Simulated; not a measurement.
# N4S4Lu2Ge4, LDA: a self-consistent calculation at fixed positions

Program: an electronic-structure code (development build), plane waves with its own PAW datasets. The cell is a stack of two films. It was generated, and needn't be a real material.

## Input

Lengths are in Å, energies in eV and positions fractional. Keys for the starting density, mixing and convergence are left out.

```yaml
crystal:
  lattice:
    - [3.864835, 0.02084, -0.018853]
    - [-0.023648, -4.368782, 0.003368]
    - [-0.076829, -0.012096, 15.573305]
  atoms:
    - { symbol: "N", position: [0.986503, 0.155358, 0.171384] }
    - { symbol: "N", position: [0.540727, 0.292024, 0.361028] }
    - { symbol: "N", position: [0.897538, 0.545888, 0.095521] }
    - { symbol: "N", position: [0.402712, 0.828012, 0.437278] }
    - { symbol: S, position: [0.101593, 0.467833, 0.201435] }
    - { symbol: S, position: [0.627546, 0.889365, 0.348308] }
    - { symbol: S, position: [0.819164, 0.105784, 0.082305] }
    - { symbol: S, position: [0.325883, 0.160979, 0.448947] }
    - { symbol: Lu, position: [0.012569, 0.780309, 0.606553] }
    - { symbol: Lu, position: [0.535431, 0.787472, 0.810215] }
    - { symbol: Ge, position: [0.013272, 0.288834, 0.74689] }
    - { symbol: Ge, position: [0.504362, 0.243494, 0.954724] }
    - { symbol: Ge, position: [0.610953, 0.252575, 0.671415] }
    - { symbol: Ge, position: [0.028789, 0.304733, 0.874778] }
kpoints:
  mp_grid: { grid: [5, 4, 2], shift: [0.5, 0.5, 0.0] }
magnetization:
  spin_polarized: false
scf:
  occupations: { method: fermi_dirac }
  lower_state_search: "off"
hamiltonian:
  pseudopotentials: { kind: paw }
  xc: lda
basis:
  ecutwfc: 420
```

## Result

- Free energy: -50810.5753 eV per cell, -3629.3268 eV per atom (its zero depends on the PAW datasets)
- Energy extrapolated to zero smearing: -50810.4829 eV per cell
- Valence electrons: 150
- k-points at the start of the run: 20
- Spin: not polarised

Electrons near each atom are the smooth valence density's integral over a sphere (radii in Å: N 1.02, S 1.32, Lu 1.40, Ge 1.40). The spheres may overlap, only waves up to 11 Å⁻¹ are summed, and the values aren't ionic charges.

| Atom | Electrons |
|---|---|
| N 1 | 5.51 |
| N 2 | 4.87 |
| N 3 | 4.63 |
| N 4 | 5.35 |
| S 5 | 6.14 |
| S 6 | 5.88 |
| S 7 | 6.08 |
| S 8 | 6.63 |
| Lu 9 | 22.81 |
| Lu 10 | 22.94 |
| Ge 11 | 14.19 |
| Ge 12 | 13.16 |
| Ge 13 | 13.65 |
| Ge 14 | 13.76 |

Long-wave Fourier components of the smooth valence density, as its integral over the cell times exp(-iG·r), in electrons:

| h k l | d, Å | Re | Im |
|---|---|---|---|
| 0 0 1 | 15.573 | 2.64 | 49.8 |
| 0 0 2 | 7.786 | -18.5 | 2.18 |
| 0 0 3 | 5.191 | -2.97 | -1.88 |
| 0 1 0 | 4.369 | 5.72 | -11.6 |
| 0 1 1 | 4.208 | -12.1 | -22.3 |
| 0 1 -1 | 4.205 | -5.21 | -23.5 |
| 0 0 4 | 3.893 | -26.5 | -2.24 |
| 1 0 0 | 3.865 | 2.97 | 9.19 |
| 0 1 2 | 3.812 | 13.4 | 1.13 |
| 0 1 -2 | 3.808 | -5.01 | -1.62 |
| 1 0 -1 | 3.759 | -1.58 | 4.82 |
| 1 0 1 | 3.742 | -11.3 | 5.78 |
| 1 0 -2 | 3.475 | -8.71 | 29.1 |
| 1 0 2 | 3.448 | 5.13 | -42.8 |

This state isn't known to be the ground state.
